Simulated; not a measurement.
# Ba8Zn4P8, RPBE: a self-consistent calculation at fixed positions

Program: an electronic-structure code (development build), plane waves with its own PAW datasets. The cell is strained, with displaced atoms. It was generated, and needn't be a real material.

## Input

Lengths are in Å, energies in eV and positions fractional. Keys for the starting density, mixing and convergence are left out.

```yaml
crystal:
  lattice:
    - [3.566157, 6.676567, 9.594027]
    - [6.958595, 0.00664, 0.056727]
    - [3.458933, 6.577347, -3.092293]
  atoms:
    - { symbol: Ba, position: [0.188461, 0.896466, 0.501504] }
    - { symbol: Ba, position: [0.672953, 0.821135, 0.030137] }
    - { symbol: Ba, position: [0.297775, 0.177302, 0.941858] }
    - { symbol: Ba, position: [0.813665, 0.190822, 0.448337] }
    - { symbol: Ba, position: [0.05567, 0.580393, 0.219018] }
    - { symbol: Ba, position: [0.534376, 0.574601, 0.710193] }
    - { symbol: Ba, position: [0.411168, 0.440942, 0.292848] }
    - { symbol: Ba, position: [0.929469, 0.465208, 0.802239] }
    - { symbol: Zn, position: [0.128122, 0.031513, 0.862029] }
    - { symbol: Zn, position: [0.62341, 0.019687, 0.37307] }
    - { symbol: Zn, position: [0.36485, 0.950043, 0.639218] }
    - { symbol: Zn, position: [0.886674, 0.999166, 0.116339] }
    - { symbol: P, position: [0.049508, 0.103839, 0.173255] }
    - { symbol: P, position: [0.549702, 0.093842, 0.66046] }
    - { symbol: P, position: [0.448737, 0.908041, 0.330322] }
    - { symbol: P, position: [0.951477, 0.923389, 0.826515] }
    - { symbol: P, position: [0.214246, 0.251508, 0.611339] }
    - { symbol: P, position: [0.697316, 0.309078, 0.056904] }
    - { symbol: P, position: [0.312305, 0.648571, 0.919536] }
    - { symbol: P, position: [0.804598, 0.720304, 0.417558] }
kpoints:
  mp_grid: { grid: [2, 3, 3], shift: [0.0, 0.5, 0.5] }
magnetization:
  spin_polarized: false
scf:
  occupations: { method: fermi_dirac }
  lower_state_search: "off"
hamiltonian:
  pseudopotentials: { kind: paw }
  xc: rpbe
basis:
  ecutwfc: 420
```

## Result

- Free energy: -67058.3979 eV per cell, -3352.9199 eV per atom (its zero depends on the PAW datasets)
- Energy extrapolated to zero smearing: -67058.3929 eV per cell
- Valence electrons: 168
- k-points at the start of the run: 10
- Spin: not polarised

Electrons near each atom are the smooth valence density's integral over a sphere (radii in Å: Ba 1.40, Zn 1.40, P 1.39). The spheres may overlap, only waves up to 11 Å⁻¹ are summed, and the values aren't ionic charges.

| Atom | Electrons |
|---|---|
| Ba 1 | 7.44 |
| Ba 2 | 7.35 |
| Ba 3 | 7.44 |
| Ba 4 | 7.38 |
| Ba 5 | 7.40 |
| Ba 6 | 7.46 |
| Ba 7 | 7.38 |
| Ba 8 | 7.38 |
| Zn 9 | 11.48 |
| Zn 10 | 11.27 |
| Zn 11 | 11.55 |
| Zn 12 | 11.33 |
| P 13 | 4.49 |
| P 14 | 4.41 |
| P 15 | 4.45 |
| P 16 | 4.42 |
| P 17 | 4.78 |
| P 18 | 4.38 |
| P 19 | 4.51 |
| P 20 | 4.43 |

Long-wave Fourier components of the smooth valence density, as its integral over the cell times exp(-iG·r), in electrons:

| h k l | d, Å | Re | Im |
|---|---|---|---|
| 1 0 0 | 11.502 | 0.35 | -4.22 |
| 0 0 1 | 7.177 | 0.76 | 1.47 |
| 1 0 1 | 6.598 | 41.5 | -1.13 |
| 1 1 1 | 6.159 | 38.5 | 0.22 |
| 0 1 0 | 6.150 | 39.5 | -1.07 |
| 1 1 0 | 5.971 | 1.73 | -6.39 |
| 0 1 1 | 5.897 | -4.23 | -0.90 |
| 2 0 0 | 5.751 | -0.10 | 3.69 |
| 1 0 -1 | 5.682 | -0.79 | 3.78 |
| 2 1 1 | 5.058 | 4.61 | -6.03 |
| 1 -1 0 | 5.003 | 3.54 | 1.34 |
| 2 0 1 | 4.900 | -0.12 | -2.11 |
| 2 1 0 | 4.726 | -9.73 | -1.73 |
| 1 -1 -1 | 4.649 | 6.37 | -0.38 |

This state isn't known to be the ground state.
